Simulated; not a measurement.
# N6Ta2, PBE: a self-consistent calculation at fixed positions

Program: an electronic-structure code (development build), plane waves with its own PAW datasets. The cell is a known structure type with other elements put in, at an estimated volume. It was generated, and needn't be a real material.

## Input

Lengths are in Å, energies in eV and positions fractional. Keys for the starting density, mixing and convergence are left out.

```yaml
crystal:
  lattice:
    - [4.674375, 0.0, 0.0]
    - [0.0, 3.84889, 0.0]
    - [0.0, 0.0, 4.113923]
  atoms:
    - { symbol: "N", position: [0.0, 0.5, 0.345] }
    - { symbol: "N", position: [0.5, 0.0, 0.655] }
    - { symbol: "N", position: [0.25, 0.0, 0.155] }
    - { symbol: "N", position: [0.75, 0.0, 0.155] }
    - { symbol: "N", position: [0.75, 0.5, 0.845] }
    - { symbol: "N", position: [0.25, 0.5, 0.845] }
    - { symbol: Ta, position: [0.0, 0.0, 0.655] }
    - { symbol: Ta, position: [0.5, 0.5, 0.345] }
kpoints:
  mp_grid: { grid: [4, 5, 5], shift: [0.0, 0.0, 0.0] }
magnetization:
  spin_polarized: false
scf:
  occupations: { method: fermi_dirac, width: 0.0123 }
  lower_state_search: "off"
hamiltonian:
  pseudopotentials: { kind: paw }
  xc: pbe
total_charge: 1
basis:
  ecutwfc: 420
```

## Result

- Free energy: -22173.2518 eV per cell, -2771.6565 eV per atom (its zero depends on the PAW datasets)
- Energy extrapolated to zero smearing: -22173.2502 eV per cell
- Valence electrons: 55
- k-points at the start of the run: 27
- Spin: not polarised

Electrons near each atom are the smooth valence density's integral over a sphere (radii in Å: N 1.02, Ta 1.40). The spheres may overlap, only waves up to 11 Å⁻¹ are summed, and the values aren't ionic charges.

| Atom | Electrons |
|---|---|
| N 1 | 4.58 |
| N 2 | 4.58 |
| N 3 | 4.49 |
| N 4 | 4.49 |
| N 5 | 4.49 |
| N 6 | 4.49 |
| Ta 7 | 11.01 |
| Ta 8 | 11.01 |

Long-wave Fourier components of the smooth valence density, as its integral over the cell times exp(-iG·r), in electrons:

| h k l | d, Å | Re | Im |
|---|---|---|---|
| 0 0 1 | 4.114 | -5.18 | 0.00 |
| 1 0 1 | 3.088 | 0.00 | 5.39 |
| 1 0 -1 | 3.088 | 0.00 | -5.39 |
| 1 1 0 | 2.971 | 6.15 | 0.00 |
| 1 -1 0 | 2.971 | 6.15 | 0.00 |
| 0 1 1 | 2.811 | 0.00 | 4.74 |
| 0 1 -1 | 2.811 | 0.00 | -4.74 |
| 1 1 1 | 2.409 | -2.35 | 0.00 |
| 1 1 -1 | 2.409 | -2.35 | 0.00 |
| 1 -1 1 | 2.409 | -2.35 | 0.00 |
| 1 -1 -1 | 2.409 | -2.35 | 0.00 |
| 2 0 0 | 2.337 | 4.12 | 0.00 |
| 0 0 2 | 2.057 | -7.23 | 0.00 |
| 2 0 1 | 2.032 | -10.9 | 0.00 |

This state isn't known to be the ground state.
